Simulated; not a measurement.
# W2Cd2As8, r2SCAN: a self-consistent calculation at fixed positions

Program: an electronic-structure code (development build), plane waves with its own PAW datasets. The cell is a known structure type with other elements put in, at an estimated volume. It was generated, and needn't be a real material.

## Input

Lengths are in Å, energies in eV and positions fractional. Keys for the starting density, mixing and convergence are left out.

```yaml
crystal:
  lattice:
    - [6.027952, 0.0, 0.0]
    - [-0.15624, 6.088315, 0.0]
    - [0.0, 0.0, 7.036608]
  atoms:
    - { symbol: W, position: [0.0, 0.25, 0.1784] }
    - { symbol: W, position: [0.0, 0.75, 0.8216] }
    - { symbol: Cd, position: [0.5, 0.75, 0.302] }
    - { symbol: Cd, position: [0.5, 0.25, 0.698] }
    - { symbol: As, position: [0.189, 0.454, 0.901] }
    - { symbol: As, position: [0.811, 0.046, 0.901] }
    - { symbol: As, position: [0.811, 0.546, 0.099] }
    - { symbol: As, position: [0.189, 0.954, 0.099] }
    - { symbol: As, position: [0.25, 0.393, 0.36] }
    - { symbol: As, position: [0.75, 0.107, 0.36] }
    - { symbol: As, position: [0.75, 0.607, 0.64] }
    - { symbol: As, position: [0.25, 0.893, 0.64] }
kpoints:
  mp_grid: { grid: [3, 3, 3], shift: [0.0, 0.0, 0.0] }
magnetization:
  spin_polarized: false
scf:
  occupations: { method: fermi_dirac }
  lower_state_search: "off"
hamiltonian:
  pseudopotentials: { kind: paw }
  xc: r2scan
basis:
  ecutwfc: 500
```

## Result

- Free energy: -76237.6988 eV per cell, -6353.1416 eV per atom (its zero depends on the PAW datasets)
- Energy extrapolated to zero smearing: -76237.5742 eV per cell
- Valence electrons: 188
- k-points at the start of the run: 10
- Spin: not polarised

Electrons near each atom are the smooth valence density's integral over a sphere (radii in Å: W 1.40, Cd 1.40, As 1.40). The spheres may overlap, only waves up to 11 Å⁻¹ are summed, and the values aren't ionic charges.

| Atom | Electrons |
|---|---|
| W 1 | 13.65 |
| W 2 | 13.65 |
| Cd 3 | 18.82 |
| Cd 4 | 18.82 |
| As 5 | 14.37 |
| As 6 | 14.37 |
| As 7 | 14.37 |
| As 8 | 14.37 |
| As 9 | 14.38 |
| As 10 | 14.38 |
| As 11 | 14.38 |
| As 12 | 14.38 |

Long-wave Fourier components of the smooth valence density, as its integral over the cell times exp(-iG·r), in electrons:

| h k l | d, Å | Re | Im |
|---|---|---|---|
| 0 0 1 | 7.037 | 8.51 | 0.00 |
| 1 0 0 | 6.026 | 7.90 | 0.00 |
| 0 1 1 | 4.604 | -3.17 | 0.00 |
| 0 1 -1 | 4.604 | 3.17 | 0.00 |
| 1 0 1 | 4.577 | 34.7 | 0.00 |
| 1 0 -1 | 4.577 | 34.7 | 0.00 |
| 1 -1 1 | 3.693 | 46.1 | 0.00 |
| 1 -1 -1 | 3.693 | -46.1 | 0.00 |
| 1 1 1 | 3.625 | -37.9 | 0.00 |
| 1 1 -1 | 3.625 | 37.9 | 0.00 |
| 0 0 2 | 3.518 | -28.5 | 0.00 |
| 0 1 2 | 3.046 | 7.37 | 0.00 |
| 0 1 -2 | 3.046 | -7.37 | 0.00 |
| 0 2 0 | 3.044 | 0.79 | 0.00 |

This state isn't known to be the ground state.
